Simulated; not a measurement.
# SnH6K2O5, LDA: a self-consistent calculation at fixed positions

Program: an electronic-structure code (development build), plane waves with its own PAW datasets. The cell is a crystal's, with a point defect. It was generated, and needn't be a real material.

## Input

Lengths are in Å, energies in eV and positions fractional. Keys for the starting density, mixing and convergence are left out.

```yaml
crystal:
  lattice:
    - [3.329014, 1.71654, 4.238112]
    - [-3.160524, 1.735197, 4.100843]
    - [0.100402, -3.631548, 4.248969]
  atoms:
    - { symbol: Sn, position: [0.989398, 0.011033, 0.996145] }
    - { symbol: H, position: [0.23649, 0.359571, 0.800281] }
    - { symbol: H, position: [0.783307, 0.234216, 0.358999] }
    - { symbol: H, position: [0.360421, 0.79724, 0.241538] }
    - { symbol: H, position: [0.75844, 0.640397, 0.210977] }
    - { symbol: H, position: [0.206055, 0.763122, 0.645495] }
    - { symbol: H, position: [0.635872, 0.208529, 0.770871] }
    - { symbol: K, position: [0.292993, 0.289035, 0.286335] }
    - { symbol: K, position: [0.704637, 0.715853, 0.719622] }
    - { symbol: O, position: [0.295526, 0.177511, 0.798056] }
    - { symbol: O, position: [0.794103, 0.293348, 0.184127] }
    - { symbol: O, position: [0.174736, 0.803175, 0.293255] }
    - { symbol: O, position: [0.190069, 0.71664, 0.828962] }
    - { symbol: O, position: [0.824122, 0.209985, 0.702935] }
kpoints:
  mp_grid: { grid: [4, 4, 4], shift: [0.0, 0.0, 0.0] }
magnetization:
  spin_polarized: false
scf:
  occupations: { method: fermi_dirac }
  lower_state_search: "off"
hamiltonian:
  pseudopotentials: { kind: paw }
  xc: lda
basis:
  ecutwfc: 420
```

## Result

- Free energy: -11744.7447 eV per cell, -838.9103 eV per atom (its zero depends on the PAW datasets)
- Energy extrapolated to zero smearing: -11744.7447 eV per cell
- Valence electrons: 68
- k-points at the start of the run: 36
- Spin: not polarised

Electrons near each atom are the smooth valence density's integral over a sphere (radii in Å: Sn 1.40, H 0.66, K 1.40, O 0.95). The spheres may overlap, only waves up to 11 Å⁻¹ are summed, and the values aren't ionic charges.

| Atom | Electrons |
|---|---|
| Sn 1 | 13.03 |
| H 2 | 1.11 |
| H 3 | 1.25 |
| H 4 | 1.04 |
| H 5 | 0.52 |
| H 6 | 1.13 |
| H 7 | 1.01 |
| K 8 | 7.88 |
| K 9 | 7.87 |
| O 10 | 5.91 |
| O 11 | 5.93 |
| O 12 | 5.83 |
| O 13 | 5.91 |
| O 14 | 5.85 |

Long-wave Fourier components of the smooth valence density, as its integral over the cell times exp(-iG·r), in electrons:

| h k l | d, Å | Re | Im |
|---|---|---|---|
| 1 0 0 | 5.106 | 13.7 | -4.22 |
| 0 1 0 | 4.991 | 10.2 | -5.46 |
| 0 0 1 | 4.980 | 11.1 | 5.08 |
| 1 0 1 | 4.275 | 4.42 | -1.90 |
| 1 1 1 | 4.192 | 12.3 | -4.95 |
| 0 1 1 | 4.112 | 3.33 | 1.31 |
| 1 1 0 | 4.020 | 13.5 | -1.06 |
| 1 -1 0 | 3.243 | 5.49 | -3.02 |
| 0 1 -1 | 3.134 | 11.9 | -3.42 |
| 1 0 -1 | 3.121 | 12.9 | -0.05 |
| 2 1 1 | 2.759 | 7.87 | 2.69 |
| 1 1 2 | 2.746 | 0.69 | -0.88 |
| 1 -1 1 | 2.744 | 2.39 | 2.84 |
| 1 -1 -1 | 2.691 | 7.74 | -3.09 |

This state isn't known to be the ground state.
